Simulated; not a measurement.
# F6K2Ir, PBE: a self-consistent calculation at fixed positions

Program: an electronic-structure code (development build), plane waves with its own PAW datasets. The cell is a slab in vacuum. It was generated, and needn't be a real material.

## Input

Lengths are in Å, energies in eV and positions fractional. Keys for the starting density, mixing and convergence are left out.

```yaml
crystal:
  lattice:
    - [9.920202, 0.0, 0.0]
    - [-0.045308, -4.606575, 0.0]
    - [0.0, 0.0, 11.14865]
  atoms:
    - { symbol: F, position: [0.699545, 0.236915, 0.072544] }
    - { symbol: F, position: [0.206088, 0.238342, 0.056048] }
    - { symbol: F, position: [0.450179, 0.223536, 0.19387] }
    - { symbol: F, position: [0.049535, 0.768618, 0.065469] }
    - { symbol: F, position: [0.779638, 0.776969, 0.192735] }
    - { symbol: F, position: [0.540634, 0.785889, 0.071525] }
    - { symbol: K, position: [0.290923, 0.709901, 0.204568] }
    - { symbol: K, position: [0.956715, 0.280109, 0.192702] }
    - { symbol: Ir, position: [0.623239, 0.017322, 0.184955] }
kpoints:
  mp_grid: { grid: [2, 4, 1], shift: [0.5, 0.5, 0.0] }
magnetization:
  spin_polarized: false
scf:
  occupations: { method: fermi_dirac, width: 0.0285 }
  lower_state_search: "off"
hamiltonian:
  pseudopotentials: { kind: paw }
  xc: pbe
basis:
  ecutwfc: 420
```

## Result

- Free energy: -19856.1864 eV per cell, -2206.2429 eV per atom (its zero depends on the PAW datasets)
- Energy extrapolated to zero smearing: -19856.1599 eV per cell
- Valence electrons: 77
- k-points at the start of the run: 4
- Spin: not polarised

Electrons near each atom are the smooth valence density's integral over a sphere (radii in Å: F 0.96, K 1.40, Ir 1.40). The spheres may overlap, only waves up to 11 Å⁻¹ are summed, and the values aren't ionic charges.

| Atom | Electrons |
|---|---|
| F 1 | 6.75 |
| F 2 | 6.51 |
| F 3 | 6.68 |
| F 4 | 6.53 |
| F 5 | 6.71 |
| F 6 | 6.70 |
| K 7 | 7.80 |
| K 8 | 7.79 |
| Ir 9 | 16.61 |

Long-wave Fourier components of the smooth valence density, as the integral over the cell of the density times exp(-iG·r), in electrons:

| h k l | d, Å | Re | Im |
|---|---|---|---|
| 0 0 1 | 11.149 | 42.5 | -54.6 |
| 1 0 0 | 9.920 | -11.0 | 9.35 |
| 1 0 1 | 7.411 | 5.29 | 13.7 |
| 1 0 -1 | 7.411 | -13.1 | -6.79 |
| 0 0 2 | 5.574 | -13.2 | -47.2 |
| 2 0 0 | 4.960 | -0.39 | -14.5 |
| 1 0 2 | 4.860 | 15.1 | 0.49 |
| 1 0 -2 | 4.860 | -0.45 | -14.3 |
| 0 1 0 | 4.607 | 15.3 | -1.65 |
| 2 0 1 | 4.532 | -5.13 | -13.4 |
| 2 0 -1 | 4.532 | 5.63 | -14.0 |
| 0 1 1 | 4.258 | 6.64 | -13.2 |
| 0 1 -1 | 4.258 | 8.55 | 10.8 |
| 1 -1 0 | 4.194 | -11.7 | 9.82 |

This state isn't known to be the ground state.
